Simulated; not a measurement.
# GaPd, PBEsol: a self-consistent calculation at fixed positions

Program: an electronic-structure code (development build), plane waves with its own PAW datasets. The cell is a known structure type with other elements put in, at an estimated volume. It was generated, and needn't be a real material.

## Input

Lengths are in Å, energies in eV and positions fractional. Keys for the starting density, mixing and convergence are left out.

```yaml
crystal:
  lattice:
    - [3.015808, 0.0, 0.0]
    - [0.0, 3.015808, 0.0]
    - [0.0, 0.0, 3.015808]
  atoms:
    - { symbol: Ga, position: [0.0, 0.0, 0.0] }
    - { symbol: Pd, position: [0.5, 0.5, 0.5] }
kpoints:
  mp_grid: { grid: [6, 6, 6], shift: [0.5, 0.5, 0.5] }
magnetization:
  spin_polarized: false
scf:
  occupations: { method: fermi_dirac }
  lower_state_search: "off"
hamiltonian:
  pseudopotentials: { kind: paw }
  xc: pbesol
basis:
  ecutwfc: 420
```

## Result

- Free energy: -10651.0725 eV per cell, -5325.5362 eV per atom (its zero depends on the PAW datasets)
- Energy extrapolated to zero smearing: -10651.0643 eV per cell
- Valence electrons: 31
- k-points at the start of the run: 10
- Spin: not polarised

Electrons near each atom are the smooth valence density's integral over a sphere (radii in Å: Ga 1.40, Pd 1.40). The spheres may overlap, only waves up to 11 Å⁻¹ are summed, and the values aren't ionic charges.

| Atom | Electrons |
|---|---|
| Ga 1 | 12.33 |
| Pd 2 | 17.65 |

Long-wave Fourier components of the smooth valence density, as the integral over the cell of the density times exp(-iG·r), in electrons:

| h k l | d, Å | Re | Im |
|---|---|---|---|
| 0 0 1 | 3.016 | -2.61 | 0.00 |
| 0 1 0 | 3.016 | -2.61 | 0.00 |
| 1 0 0 | 3.016 | -2.61 | 0.00 |
| 0 1 1 | 2.132 | 15.3 | 0.00 |
| 0 1 -1 | 2.132 | 15.3 | 0.00 |
| 1 0 1 | 2.132 | 15.3 | 0.00 |
| 1 0 -1 | 2.132 | 15.3 | 0.00 |
| 1 1 0 | 2.132 | 15.3 | 0.00 |
| 1 -1 0 | 2.132 | 15.3 | 0.00 |
| 1 1 1 | 1.741 | 0.35 | 0.00 |
| 1 1 -1 | 1.741 | 0.35 | 0.00 |
| 1 -1 1 | 1.741 | 0.35 | 0.00 |
| 1 -1 -1 | 1.741 | 0.35 | 0.00 |
| 0 0 2 | 1.508 | 9.68 | 0.00 |

This state isn't known to be the ground state.
